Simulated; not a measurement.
# Y4Co2Si2O8, RPBE: a self-consistent calculation at fixed positions

Program: an electronic-structure code (development build), plane waves with its own PAW datasets. The cell is a known structure type with other elements put in, at an estimated volume. It was generated, and needn't be a real material.

## Input

Lengths are in Å, energies in eV and positions fractional. Keys for the starting density, mixing and convergence are left out.

```yaml
crystal:
  lattice:
    - [7.01601731, 0.0, 0.0]
    - [0.0, 5.98084456, 0.0]
    - [0.0, 0.0, 5.55694969]
  atoms:
    - { symbol: "Y", position: [0.24615, 0.33081, 0.00692] }
    - { symbol: "Y", position: [0.25385, 0.66919, 0.50692] }
    - { symbol: "Y", position: [0.75385, 0.33081, 0.00692] }
    - { symbol: "Y", position: [0.74615, 0.66919, 0.50692] }
    - { symbol: Co, position: [0.5, 0.82806, 0.99801] }
    - { symbol: Co, position: [0.0, 0.17194, 0.49801] }
    - { symbol: Si, position: [0.0, 0.83175, 0.00943] }
    - { symbol: Si, position: [0.5, 0.16825, 0.50943] }
    - { symbol: O, position: [0.21837, 0.68523, 0.89528] }
    - { symbol: O, position: [0.28163, 0.31477, 0.39528] }
    - { symbol: O, position: [0.78163, 0.68523, 0.89528] }
    - { symbol: O, position: [0.71837, 0.31477, 0.39528] }
    - { symbol: O, position: [0.0, 0.12537, 0.92156] }
    - { symbol: O, position: [0.5, 0.87463, 0.42156] }
    - { symbol: O, position: [0.5, 0.17326, 0.84733] }
    - { symbol: O, position: [0.0, 0.82674, 0.34733] }
kpoints:
  mp_grid: { grid: [3, 3, 3], shift: [0.0, 0.0, 0.0] }
magnetization:
  spin_polarized: false
scf:
  occupations: { method: tetrahedron }
  lower_state_search: "off"
hamiltonian:
  pseudopotentials: { kind: paw }
  xc: rpbe
basis:
  ecutwfc: 420
```

## Result

- Free energy: -31522.2637 eV per cell, -1970.1415 eV per atom (its zero depends on the PAW datasets)
- Valence electrons: 134
- k-points at the start of the run: 8
- Spin: not polarised

Electrons near each atom are the smooth valence density's integral over a sphere (radii in Å: Y 1.40, Co 1.39, Si 1.40, O 0.95). The spheres may overlap, only waves up to 11 Å⁻¹ are summed, and the values aren't ionic charges.

| Atom | Electrons |
|---|---|
| Y 1 | 9.13 |
| Y 2 | 9.13 |
| Y 3 | 9.13 |
| Y 4 | 9.13 |
| Co 5 | 16.30 |
| Co 6 | 16.30 |
| Si 7 | 4.31 |
| Si 8 | 4.31 |
| O 9 | 5.73 |
| O 10 | 5.73 |
| O 11 | 5.73 |
| O 12 | 5.73 |
| O 13 | 5.75 |
| O 14 | 5.75 |
| O 15 | 5.73 |
| O 16 | 5.73 |

Long-wave Fourier components of the smooth valence density, as its integral over the cell times exp(-iG·r), in electrons:

| h k l | d, Å | Re | Im |
|---|---|---|---|
| 0 1 0 | 5.981 | 4.54 | 0.00 |
| 1 1 0 | 4.551 | 0.00 | -17.5 |
| 1 -1 0 | 4.551 | 0.00 | 17.5 |
| 1 0 1 | 4.356 | -18.2 | -1.73 |
| 1 0 -1 | 4.356 | -18.2 | 1.73 |
| 0 1 1 | 4.071 | -1.89 | 7.23 |
| 0 1 -1 | 4.071 | 1.89 | 7.23 |
| 1 1 1 | 3.521 | -9.39 | -1.64 |
| 1 1 -1 | 3.521 | -9.39 | 1.64 |
| 1 -1 1 | 3.521 | -9.39 | -1.64 |
| 1 -1 -1 | 3.521 | -9.39 | 1.64 |
| 2 0 0 | 3.508 | 7.13 | 0.00 |
| 2 1 0 | 3.026 | 40.0 | 0.00 |
| 2 -1 0 | 3.026 | 40.0 | 0.00 |

This state isn't known to be the ground state.
